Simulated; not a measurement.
# Mg4Te8, PBE: a self-consistent calculation at fixed positions

Program: an electronic-structure code (development build), plane waves with its own PAW datasets. The cell is disordered. It was generated, and needn't be a real material.

## Input

Lengths are in Å, energies in eV and positions fractional. Keys for the starting density, mixing and convergence are left out.

```yaml
crystal:
  lattice:
    - [7.579861, -1.159639, 0.338591]
    - [1.01135, 7.036813, -0.220487]
    - [0.624928, -1.121063, 6.683563]
  atoms:
    - { symbol: Mg, position: [0.838283, 0.071151, 0.535368] }
    - { symbol: Mg, position: [0.334987, 0.673964, 0.048648] }
    - { symbol: Mg, position: [0.741095, 0.735448, 0.810372] }
    - { symbol: Mg, position: [0.574006, 0.016947, 0.213897] }
    - { symbol: Te, position: [0.578785, 0.302649, 0.906109] }
    - { symbol: Te, position: [0.799764, 0.393433, 0.27824] }
    - { symbol: Te, position: [0.995784, 0.396334, 0.836137] }
    - { symbol: Te, position: [0.069037, 0.691193, 0.45794] }
    - { symbol: Te, position: [0.001902, 0.974394, 0.070464] }
    - { symbol: Te, position: [0.248384, 0.295904, 0.245035] }
    - { symbol: Te, position: [0.448934, 0.522112, 0.57921] }
    - { symbol: Te, position: [0.345852, 0.96141, 0.74185] }
kpoints:
  mp_grid: { grid: [3, 3, 3], shift: [0.5, 0.0, 0.0] }
magnetization:
  spin_polarized: false
scf:
  occupations: { method: fermi_dirac }
  lower_state_search: "off"
hamiltonian:
  pseudopotentials: { kind: paw }
  xc: pbe
basis:
  ecutwfc: 420
```

## Result

- Free energy: -63534.4141 eV per cell, -5294.5345 eV per atom (its zero depends on the PAW datasets)
- Energy extrapolated to zero smearing: -63534.2782 eV per cell
- Valence electrons: 168
- k-points at the start of the run: 14
- Spin: not polarised

Electrons near each atom are the smooth valence density's integral over a sphere (radii in Å: Mg 1.40, Te 1.40). The spheres may overlap, only waves up to 11 Å⁻¹ are summed, and the values aren't ionic charges.

| Atom | Electrons |
|---|---|
| Mg 1 | 8.71 |
| Mg 2 | 8.70 |
| Mg 3 | 8.71 |
| Mg 4 | 8.74 |
| Te 5 | 13.99 |
| Te 6 | 13.98 |
| Te 7 | 13.98 |
| Te 8 | 14.00 |
| Te 9 | 14.00 |
| Te 10 | 14.00 |
| Te 11 | 13.99 |
| Te 12 | 13.95 |

Long-wave Fourier components of the smooth valence density, as its integral over the cell times exp(-iG·r), in electrons:

| h k l | d, Å | Re | Im |
|---|---|---|---|
| 1 0 0 | 7.577 | 3.49 | -3.00 |
| 0 1 0 | 6.995 | -10.3 | -11.4 |
| 0 0 1 | 6.608 | 8.12 | 1.92 |
| 1 0 1 | 5.428 | -3.57 | -10.0 |
| 0 1 -1 | 5.307 | 22.7 | -9.81 |
| 1 1 0 | 5.188 | 13.4 | 4.55 |
| 1 -1 0 | 5.092 | -8.69 | -4.37 |
| 1 0 -1 | 4.628 | -0.99 | 13.1 |
| 1 -1 1 | 4.600 | 5.20 | -5.53 |
| 0 1 1 | 4.421 | -2.41 | -11.5 |
| 1 1 -1 | 4.131 | -14.5 | -8.90 |
| 1 1 1 | 4.032 | 9.96 | -11.4 |
| 2 0 0 | 3.788 | 10.3 | 12.5 |
| 1 -1 -1 | 3.635 | -1.43 | -2.67 |

This state isn't known to be the ground state.
